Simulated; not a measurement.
# Eu6Yb4, a composed functional +U: a self-consistent calculation at fixed positions

Program: an electronic-structure code (development build), plane waves with its own PAW datasets. The cell is a known structure type with other elements put in, at an estimated volume. It was generated, and needn't be a real material.

## Input

Lengths are in Å, energies in eV and positions fractional. Keys for the starting density, mixing and convergence are left out.

```yaml
crystal:
  lattice:
    - [3.50970574, -6.63288122, 0.0]
    - [0.0, 4.24499343, -6.18814291]
    - [4.51278295, 6.63288122, 0.0]
  atoms:
    - { symbol: Eu, position: [0.55, 0.75, 0.75] }
    - { symbol: Eu, position: [0.25, 0.05, 0.75] }
    - { symbol: Eu, position: [0.95, 0.45, 0.75] }
    - { symbol: Eu, position: [0.45, 0.25, 0.25] }
    - { symbol: Eu, position: [0.75, 0.95, 0.25] }
    - { symbol: Eu, position: [0.05, 0.55, 0.25] }
    - { symbol: Yb, position: [0.35, 0.65, 0.05] }
    - { symbol: Yb, position: [0.15, 0.85, 0.45] }
    - { symbol: Yb, position: [0.65, 0.35, 0.95] }
    - { symbol: Yb, position: [0.85, 0.15, 0.55] }
kpoints:
  mp_grid: { grid: [3, 3, 3], shift: [0.0, 0.0, 0.5] }
magnetization:
  spin_polarized: false
scf:
  occupations: { method: fermi_dirac, width: 0.0199 }
hamiltonian:
  pseudopotentials: { kind: paw }
  xc: { exchange: r2scan, correlation: pbe }
  hubbard:
    projectors: all-electron-ortho-atomic
    sites:
      - { species: Eu, l: f, u_eff: 6.72 }
      - { species: Yb, l: f, u_eff: 4.28 }
basis:
  ecutwfc: 500
```

## Result

- Free energy: -107828.8821 eV per cell, -10782.8882 eV per atom (its zero depends on the PAW datasets)
- Energy extrapolated to zero smearing: -107828.8700 eV per cell
- Valence electrons: 198
- k-points at the start of the run: 6
- Spin: not polarised

Electrons near each atom are the smooth valence density's integral over a sphere (radii in Å: Eu 1.40, Yb 1.40). The spheres may overlap, only waves up to 11 Å⁻¹ are summed, and the values aren't ionic charges.

| Atom | Electrons |
|---|---|
| Eu 1 | 14.68 |
| Eu 2 | 14.68 |
| Eu 3 | 14.68 |
| Eu 4 | 14.68 |
| Eu 5 | 14.68 |
| Eu 6 | 14.68 |
| Yb 7 | 22.38 |
| Yb 8 | 22.38 |
| Yb 9 | 22.38 |
| Yb 10 | 22.38 |

Eigenvalues of the Hubbard occupation matrices (for one spin):

- Eu 1 4f: 0.00 0.00 0.01 0.01 1.00 1.00 1.00
- Eu 2 4f: 0.00 0.00 0.01 0.01 1.00 1.00 1.00
- Eu 3 4f: 0.00 0.00 0.01 0.01 1.00 1.00 1.00
- Eu 4 4f: 0.00 0.00 0.01 0.01 1.00 1.00 1.00
- Eu 5 4f: 0.00 0.00 0.01 0.01 1.00 1.00 1.00
- Eu 6 4f: 0.00 0.00 0.01 0.01 1.00 1.00 1.00
- Yb 7 4f: 0.98 0.99 0.99 0.99 0.99 0.99 0.99
- Yb 8 4f: 0.98 0.99 0.99 0.99 0.99 0.99 0.99
- Yb 9 4f: 0.98 0.99 0.99 0.99 0.99 0.99 0.99
- Yb 10 4f: 0.98 0.99 0.99 0.99 0.99 0.99 0.99

Long-wave Fourier components of the smooth valence density, as its integral over the cell times exp(-iG·r), in electrons:

| h k l | d, Å | Re | Im |
|---|---|---|---|
| 0 1 1 | 5.470 | -36.7 | 0.00 |
| 1 0 -1 | 5.470 | -36.7 | 0.00 |
| 1 -1 0 | 5.470 | -36.7 | 0.00 |
| 0 1 -1 | 3.994 | -52.0 | 0.00 |
| 1 0 1 | 3.994 | -52.0 | 0.00 |
| 1 -1 -2 | 3.994 | -52.0 | 0.00 |
| 1 -2 -1 | 3.752 | 41.5 | 0.00 |
| 1 1 0 | 3.752 | 41.5 | 0.00 |
| 2 -1 -1 | 3.752 | 41.5 | 0.00 |
| 0 0 2 | 3.376 | -5.15 | 0.00 |
| 1 -2 -2 | 3.280 | -50.2 | 0.00 |
| 1 1 1 | 3.280 | 50.2 | 0.00 |
| 1 -2 0 | 3.280 | 50.2 | 0.00 |
| 1 1 -1 | 3.280 | -50.2 | 0.00 |

This state isn't known to be the ground state.
